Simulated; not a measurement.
# Pr2Ge4Si2Li, PBE +U: a self-consistent calculation at fixed positions

Program: an electronic-structure code (development build), plane waves with its own PAW datasets. The cell is a known structure type with other elements put in, at an estimated volume. It was generated, and needn't be a real material.

## Input

Lengths are in Å, energies in eV and positions fractional. Keys for the starting density, mixing and convergence are left out.

```yaml
crystal:
  lattice:
    - [4.15506016, 0.0, 0.0]
    - [2.07753008, -10.55621074, 0.0]
    - [0.0, 0.0, -4.37973912]
  atoms:
    - { symbol: Pr, position: [0.16537, 0.66926, 0.0], spin: 2.0 }
    - { symbol: Pr, position: [0.83463, 0.33074, 0.0], spin: 2.0 }
    - { symbol: Ge, position: [0.05651, 0.88698, 0.5] }
    - { symbol: Ge, position: [0.94349, 0.11302, 0.5] }
    - { symbol: Ge, position: [0.4433, 0.1134, 0.0] }
    - { symbol: Ge, position: [0.5567, 0.8866, 0.0] }
    - { symbol: Si, position: [0.28647, 0.42706, 0.5] }
    - { symbol: Si, position: [0.71353, 0.57294, 0.5] }
    - { symbol: Li, position: [0.0, 0.0, 0.0] }
kpoints:
  mp_grid: { grid: [5, 2, 4], shift: [0.5, 0.5, 0.0] }
magnetization:
  spin_polarized: true
scf:
  occupations: { method: fermi_dirac }
hamiltonian:
  pseudopotentials: { kind: paw }
  xc: pbe
  hubbard:
    projectors: all-electron-ortho-atomic
    sites: [{ species: Pr, l: f, u_eff: 6.76 }]
basis:
  ecutwfc: 420
```

## Result

- Free energy: -32526.9128 eV per cell, -3614.1014 eV per atom (its zero depends on the PAW datasets)
- Energy extrapolated to zero smearing: -32526.8701 eV per cell
- Valence electrons: 93
- k-points at the start of the run: 15
- Spin: collinear
- Total spin moment of the cell: about 4.0 μB

Electrons near each atom are the smooth valence density's integral over a sphere (radii in Å: Pr 1.40, Ge 1.40, Si 1.40, Li 1.40). The spheres may overlap, only waves up to 11 Å⁻¹ are summed, and the values aren't ionic charges. The spin moments are the program's own, from other spheres that don't overlap.

| Atom | Electrons | Spin moment, μB |
|---|---|---|
| Pr 1 | 10.39 | 2.00 |
| Pr 2 | 10.39 | 2.00 |
| Ge 3 | 12.93 | -0.01 |
| Ge 4 | 12.93 | -0.01 |
| Ge 5 | 12.99 | -0.01 |
| Ge 6 | 12.99 | -0.01 |
| Si 7 | 3.15 | -0.01 |
| Si 8 | 3.15 | -0.01 |
| Li 9 | 3.67 | 0.00 |

Long-wave Fourier components of the smooth valence density, as its integral over the cell times exp(-iG·r), in electrons:

| h k l | d, Å | Re | Im |
|---|---|---|---|
| 0 1 0 | 10.556 | 25.6 | 0.00 |
| 0 2 0 | 5.278 | 2.78 | 0.00 |
| 0 0 1 | 4.380 | 14.7 | 0.00 |
| 1 0 0 | 4.077 | 9.25 | 0.00 |
| 1 1 0 | 4.077 | 9.25 | 0.00 |
| 0 1 1 | 4.045 | -1.80 | 0.00 |
| 0 1 -1 | 4.045 | -1.80 | 0.00 |
| 1 2 0 | 3.578 | -9.44 | 0.00 |
| 1 -1 0 | 3.578 | -9.45 | 0.00 |
| 0 3 0 | 3.519 | -7.49 | 0.00 |
| 0 2 1 | 3.370 | -6.57 | 0.00 |
| 0 2 -1 | 3.370 | -6.57 | 0.00 |
| 1 0 1 | 2.984 | -28.1 | 0.00 |
| 1 0 -1 | 2.984 | -28.1 | 0.00 |

A later search on this cell and these settings reached a lower state, so the state above isn't the ground state. An open f shell has many self-consistent states, and a run often ends in a higher one.
